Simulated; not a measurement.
# FeRb3, revPBE: a self-consistent calculation at fixed positions

Program: an electronic-structure code (development build), plane waves with its own PAW datasets. The cell is a known structure type with other elements put in, at an estimated volume. It was generated, and needn't be a real material.

## Input

Lengths are in Å, energies in eV and positions fractional. Keys for the starting density, mixing and convergence are left out.

```yaml
crystal:
  lattice:
    - [0.0, 5.781268, 0.0]
    - [5.781268, 0.0, 0.0]
    - [2.890634, 2.890634, -5.601217]
  atoms:
    - { symbol: Fe, position: [0.0, 0.0, 0.0] }
    - { symbol: Rb, position: [0.5, 0.5, 0.0] }
    - { symbol: Rb, position: [0.25, 0.75, 0.5] }
    - { symbol: Rb, position: [0.75, 0.25, 0.5] }
kpoints:
  mp_grid: { grid: [4, 4, 3], shift: [0.5, 0.5, 0.5] }
magnetization:
  spin_polarized: false
scf:
  occupations: { method: fermi_dirac }
  lower_state_search: "off"
hamiltonian:
  pseudopotentials: { kind: paw }
  xc: revpbe
basis:
  ecutwfc: 420
```

## Result

- Free energy: -14295.4016 eV per cell, -3573.8504 eV per atom (its zero depends on the PAW datasets)
- Energy extrapolated to zero smearing: -14295.1346 eV per cell
- Valence electrons: 43
- k-points at the start of the run: 16
- Spin: not polarised

Electrons near each atom are the smooth valence density's integral over a sphere (radii in Å: Fe 1.40, Rb 1.40). The spheres may overlap, only waves up to 11 Å⁻¹ are summed, and the values aren't ionic charges.

| Atom | Electrons |
|---|---|
| Fe 1 | 14.98 |
| Rb 2 | 7.46 |
| Rb 3 | 7.46 |
| Rb 4 | 7.46 |

Long-wave Fourier components of the smooth valence density, as its integral over the cell times exp(-iG·r), in electrons:

| h k l | d, Å | Re | Im |
|---|---|---|---|
| 0 0 1 | 5.601 | 7.71 | 0.00 |
| 0 1 0 | 5.138 | 7.72 | 0.00 |
| 0 1 1 | 5.138 | 7.72 | 0.00 |
| 1 0 0 | 5.138 | 7.72 | 0.00 |
| 1 0 1 | 5.138 | 7.72 | 0.00 |
| 1 1 1 | 4.088 | 7.55 | 0.00 |
| 1 -1 0 | 4.088 | 7.55 | 0.00 |
| 1 1 0 | 3.302 | 25.9 | 0.00 |
| 1 1 2 | 3.302 | 25.9 | 0.00 |
| 1 -1 1 | 3.302 | 25.9 | 0.00 |
| 1 -1 -1 | 3.302 | 25.9 | 0.00 |
| 0 1 2 | 3.137 | 7.21 | 0.00 |
| 0 1 -1 | 3.137 | 7.21 | 0.00 |
| 1 0 2 | 3.137 | 7.21 | 0.00 |

This state isn't known to be the ground state.
